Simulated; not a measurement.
# Na2Mn2Se8, r2SCAN +U: a self-consistent calculation at fixed positions

Program: an electronic-structure code (development build), plane waves with its own PAW datasets. The cell is a known structure type with other elements put in, at an estimated volume. It was generated, and needn't be a real material.

## Input

Lengths are in Å, energies in eV and positions fractional. Keys for the starting density, mixing and convergence are left out.

```yaml
crystal:
  lattice:
    - [7.00965, 0.0, 0.0]
    - [0.0, 5.958507, 0.0]
    - [-2.240055, 0.0, 6.64851]
  atoms:
    - { symbol: Na, position: [0.5, 0.5, 0.0] }
    - { symbol: Na, position: [0.5, 0.0, 0.5] }
    - { symbol: Mn, position: [0.0, 0.5, 0.5] }
    - { symbol: Mn, position: [0.0, 0.0, 0.0] }
    - { symbol: Se, position: [0.878, 0.767, 0.66] }
    - { symbol: Se, position: [0.122, 0.267, 0.84] }
    - { symbol: Se, position: [0.122, 0.233, 0.34] }
    - { symbol: Se, position: [0.878, 0.733, 0.16] }
    - { symbol: Se, position: [0.304, 0.651, 0.615] }
    - { symbol: Se, position: [0.696, 0.151, 0.885] }
    - { symbol: Se, position: [0.696, 0.349, 0.385] }
    - { symbol: Se, position: [0.304, 0.849, 0.115] }
kpoints:
  mp_grid: { grid: [3, 3, 3], shift: [0.5, 0.5, 0.0] }
magnetization:
  spin_polarized: false
scf:
  occupations: { method: fermi_dirac }
  lower_state_search: "off"
hamiltonian:
  pseudopotentials: { kind: paw }
  xc: r2scan
  hubbard:
    projectors: all-electron-ortho-atomic
    sites: [{ species: Mn, l: d, u: 5.58, j: 0.79 }]
basis:
  ecutwfc: 500
```

## Result

- Free energy: -54599.8427 eV per cell, -4549.9869 eV per atom (its zero depends on the PAW datasets)
- Energy extrapolated to zero smearing: -54599.6456 eV per cell
- Valence electrons: 176
- k-points at the start of the run: 10
- Spin: not polarised

Electrons near each atom are the smooth valence density's integral over a sphere (radii in Å: Na 1.40, Mn 1.40, Se 1.40). The spheres may overlap, only waves up to 11 Å⁻¹ are summed, and the values aren't ionic charges.

| Atom | Electrons |
|---|---|
| Na 1 | 8.41 |
| Na 2 | 8.41 |
| Mn 3 | 15.13 |
| Mn 4 | 15.13 |
| Se 5 | 14.95 |
| Se 6 | 14.95 |
| Se 7 | 14.95 |
| Se 8 | 14.95 |
| Se 9 | 15.01 |
| Se 10 | 15.01 |
| Se 11 | 15.01 |
| Se 12 | 15.01 |

Eigenvalues of the Hubbard occupation matrices (for one spin):

- Mn 3 3d: 0.20 0.24 0.57 0.91 0.95
- Mn 4 3d: 0.20 0.24 0.57 0.91 0.95

Long-wave Fourier components of the smooth valence density, as its integral over the cell times exp(-iG·r), in electrons:

| h k l | d, Å | Re | Im |
|---|---|---|---|
| 1 0 0 | 6.643 | 33.6 | 0.00 |
| 0 1 1 | 4.437 | 29.6 | 0.00 |
| 0 1 -1 | 4.437 | 29.6 | 0.00 |
| 1 1 0 | 4.436 | 4.12 | 0.00 |
| 1 -1 0 | 4.436 | -4.12 | 0.00 |
| 1 1 -1 | 4.117 | 51.2 | 0.00 |
| 1 -1 -1 | 4.117 | 51.2 | 0.00 |
| 1 0 -2 | 3.446 | 6.50 | 0.00 |
| 1 1 1 | 3.373 | 7.48 | 0.00 |
| 1 -1 1 | 3.373 | 7.48 | 0.00 |
| 0 0 2 | 3.324 | 22.1 | 0.00 |
| 2 0 0 | 3.321 | 1.48 | 0.00 |
| 1 1 -2 | 2.983 | 0.42 | 0.00 |
| 1 -1 -2 | 2.983 | -0.42 | 0.00 |

A later search on this cell and these settings reached a state 2.2 meV per atom lower, so the state above isn't the ground state.
